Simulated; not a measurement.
# Nd2Sr2Cu2S6, r2SCAN: a self-consistent calculation at fixed positions

Program: an electronic-structure code (development build), plane waves with its own PAW datasets. The cell is a known structure type with other elements put in, at an estimated volume. It was generated, and needn't be a real material.

## Input

Lengths are in Å, energies in eV and positions fractional. Keys for the starting density, mixing and convergence are left out.

```yaml
crystal:
  lattice:
    - [3.913603, 0.0, 0.0]
    - [1.956802, -6.479444, 0.0]
    - [0.0, 0.0, -10.027168]
  atoms:
    - { symbol: Nd, position: [0.0, 0.0, 0.0] }
    - { symbol: Nd, position: [0.0, 0.0, 0.5] }
    - { symbol: Sr, position: [0.74784, 0.50432, 0.75] }
    - { symbol: Sr, position: [0.25216, 0.49568, 0.25] }
    - { symbol: Cu, position: [0.47066, 0.05868, 0.75] }
    - { symbol: Cu, position: [0.52934, 0.94132, 0.25] }
    - { symbol: S, position: [0.36458, 0.27084, 0.9363] }
    - { symbol: S, position: [0.63542, 0.72916, 0.4363] }
    - { symbol: S, position: [0.63542, 0.72916, 0.0637] }
    - { symbol: S, position: [0.36458, 0.27084, 0.5637] }
    - { symbol: S, position: [0.0758, 0.8484, 0.75] }
    - { symbol: S, position: [0.9242, 0.1516, 0.25] }
kpoints:
  mp_grid: { grid: [5, 3, 2], shift: [0.0, 0.0, 0.5] }
magnetization:
  spin_polarized: false
scf:
  occupations: { method: fermi_dirac }
  lower_state_search: standard
hamiltonian:
  pseudopotentials: { kind: paw }
  xc: r2scan
basis:
  ecutwfc: 500
```

## Result

- Free energy: -40514.8974 eV per cell, -3376.2414 eV per atom (its zero depends on the PAW datasets)
- Valence electrons: 122
- Spin: not polarised

Electrons near each atom are the smooth valence density's integral over a sphere (radii in Å: Nd 1.40, Sr 1.40, Cu 1.40, S 1.32). The spheres may overlap, only waves up to 11 Å⁻¹ are summed, and the values aren't ionic charges.

| Atom | Electrons |
|---|---|
| Nd 1 | 11.69 |
| Nd 2 | 11.69 |
| Sr 3 | 7.99 |
| Sr 4 | 7.99 |
| Cu 5 | 18.77 |
| Cu 6 | 18.77 |
| S 7 | 5.47 |
| S 8 | 5.47 |
| S 9 | 5.47 |
| S 10 | 5.47 |
| S 11 | 5.56 |
| S 12 | 5.56 |

Long-wave Fourier components of the smooth valence density, as the integral over the cell of the density times exp(-iG·r), in electrons:

| h k l | d, Å | Re | Im |
|---|---|---|---|
| 0 1 0 | 6.479 | 43.3 | 0.00 |
| 0 1 1 | 5.442 | 11.7 | 0.00 |
| 0 1 -1 | 5.442 | -11.7 | 0.00 |
| 0 0 2 | 5.014 | -24.2 | 0.00 |
| 0 1 2 | 3.965 | -6.40 | 0.00 |
| 0 1 -2 | 3.965 | -6.40 | 0.00 |
| 1 0 0 | 3.747 | -17.9 | 0.00 |
| 1 1 0 | 3.747 | -17.9 | 0.00 |
| 1 0 1 | 3.510 | 1.92 | 0.00 |
| 1 0 -1 | 3.510 | -1.92 | 0.00 |
| 1 1 1 | 3.510 | -1.92 | 0.00 |
| 1 1 -1 | 3.510 | 1.92 | 0.00 |
| 0 2 0 | 3.240 | 33.0 | 0.00 |
| 0 2 1 | 3.083 | 13.9 | 0.00 |

This state isn't known to be the ground state. Spin polarisation was switched off, and a magnetic state may lie much lower.
